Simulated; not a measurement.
# Au4In2Yb2, PBE: a self-consistent calculation at fixed positions

Program: an electronic-structure code (development build), plane waves with its own PAW datasets. The cell matches entry 1510437 of the Crystallography Open Database, at 1.044 times its volume per atom.

## Input

Lengths are in Å, energies in eV and positions fractional. Keys for the starting density, mixing and convergence are left out.

```yaml
crystal:
  lattice:
    - [3.47979545, 3.47979545, 6.9595909]
    - [6.9595909, 3.47979545, 3.47979545]
    - [3.47979545, 6.9595909, 3.47979545]
  atoms:
    - { symbol: Au, position: [0.125, 0.125, 0.125] }
    - { symbol: Au, position: [0.625, 0.625, 0.625] }
    - { symbol: Au, position: [0.375, 0.375, 0.375] }
    - { symbol: Au, position: [0.875, 0.875, 0.875] }
    - { symbol: In, position: [0.0, 0.0, 0.0] }
    - { symbol: In, position: [0.5, 0.5, 0.5] }
    - { symbol: Yb, position: [0.25, 0.25, 0.25] }
    - { symbol: Yb, position: [0.75, 0.75, 0.75] }
kpoints:
  mp_grid: { grid: [4, 4, 4], shift: [0.0, 0.0, 0.0] }
magnetization:
  spin_polarized: true
scf:
  occupations: { method: fermi_dirac }
hamiltonian:
  pseudopotentials: { kind: paw }
  xc: pbe
basis:
  ecutwfc: 420
```

## Result

- Free energy: -91388.0659 eV per cell, -11423.5082 eV per atom (its zero depends on the PAW datasets)
- Energy extrapolated to zero smearing: -91387.9290 eV per cell
- Valence electrons: 150
- k-points at the start of the run: 13
- Spin: collinear, with every site's spin moment under 0.01 μB

Electrons near each atom are the smooth valence density's integral over a sphere (radii in Å: Au 1.40, In 1.40, Yb 1.40). The spheres may overlap, only waves up to 11 Å⁻¹ are summed, and the values aren't ionic charges.

| Atom | Electrons |
|---|---|
| Au 1 | 17.86 |
| Au 2 | 17.86 |
| Au 3 | 17.86 |
| Au 4 | 17.86 |
| In 5 | 11.44 |
| In 6 | 11.44 |
| Yb 7 | 22.08 |
| Yb 8 | 22.08 |

Long-wave Fourier components of the smooth valence density, as the integral over the cell of the density times exp(-iG·r), in electrons:

| h k l | d, Å | Re | Im |
|---|---|---|---|
| 0 1 1 | 4.018 | -19.3 | 0.00 |
| 1 0 1 | 4.018 | -19.3 | 0.00 |
| 1 1 0 | 4.018 | -19.3 | 0.00 |
| 2 2 2 | 4.018 | -19.3 | 0.00 |
| 1 2 1 | 3.480 | -0.15 | 0.00 |
| 2 1 1 | 3.480 | -0.15 | 0.00 |
| 1 1 2 | 3.480 | -0.15 | 0.00 |
| 0 1 -1 | 2.461 | 79.1 | 0.00 |
| 1 -1 0 | 2.461 | 79.1 | 0.00 |
| 2 3 3 | 2.461 | 79.0 | 0.00 |
| 3 2 3 | 2.461 | 79.0 | 0.00 |
| 3 3 2 | 2.461 | 79.0 | 0.00 |
| 1 0 -1 | 2.461 | 79.1 | 0.00 |
| 2 3 1 | 2.098 | -14.9 | 0.00 |

This state isn't known to be the ground state.
